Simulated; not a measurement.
# Te2Ni, PBE: a self-consistent calculation at fixed positions

Program: an electronic-structure code (development build), plane waves with its own PAW datasets. The cell is strained, with displaced atoms. It was generated, and needn't be a real material.

## Input

Lengths are in Å, energies in eV and positions fractional. Keys for the starting density, mixing and convergence are left out.

```yaml
crystal:
  lattice:
    - [1.990313, 3.406627, -0.035526]
    - [-1.971551, 3.395795, -0.025753]
    - [-0.013408, -0.048538, 5.441194]
  atoms:
    - { symbol: Te, position: [0.331688, 0.343232, 0.244442] }
    - { symbol: Te, position: [0.660442, 0.667577, 0.760035] }
    - { symbol: Ni, position: [0.99868, 0.018861, 0.998481] }
kpoints:
  mp_grid: { grid: [5, 5, 4], shift: [0.5, 0.0, 0.0] }
magnetization:
  spin_polarized: false
scf:
  occupations: { method: fermi_dirac }
  lower_state_search: "off"
hamiltonian:
  pseudopotentials: { kind: paw }
  xc: pbe
basis:
  ecutwfc: 420
```

## Result

- Free energy: -19800.2787 eV per cell, -6600.0929 eV per atom (its zero depends on the PAW datasets)
- Energy extrapolated to zero smearing: -19800.2483 eV per cell
- Valence electrons: 50
- k-points at the start of the run: 51
- Spin: not polarised

Electrons near each atom are the smooth valence density's integral over a sphere (radii in Å: Te 1.40, Ni 1.38). The spheres may overlap, only waves up to 11 Å⁻¹ are summed, and the values aren't ionic charges.

| Atom | Electrons |
|---|---|
| Te 1 | 14.04 |
| Te 2 | 14.05 |
| Ni 3 | 17.69 |

Long-wave Fourier components of the smooth valence density, as its integral over the cell times exp(-iG·r), in electrons:

| h k l | d, Å | Re | Im |
|---|---|---|---|
| 0 0 1 | 5.441 | 17.7 | 0.14 |
| 1 0 0 | 3.432 | 3.79 | -0.14 |
| 0 1 0 | 3.415 | 3.47 | -1.34 |
| 1 1 0 | 3.401 | 4.76 | -1.50 |
| 1 0 -1 | 2.920 | 28.6 | 0.57 |
| 1 1 -1 | 2.907 | -3.22 | -1.69 |
| 0 1 -1 | 2.899 | 28.2 | -2.02 |
| 0 1 1 | 2.886 | -2.56 | -0.70 |
| 1 0 1 | 2.885 | -2.61 | 0.07 |
| 1 1 1 | 2.861 | 28.6 | -1.71 |
| 0 0 2 | 2.720 | -4.08 | 0.73 |
| 1 0 -2 | 2.146 | 18.8 | 0.29 |
| 1 1 -2 | 2.143 | 15.8 | -1.34 |
| 0 1 -2 | 2.133 | 18.7 | -1.56 |

This state isn't known to be the ground state.
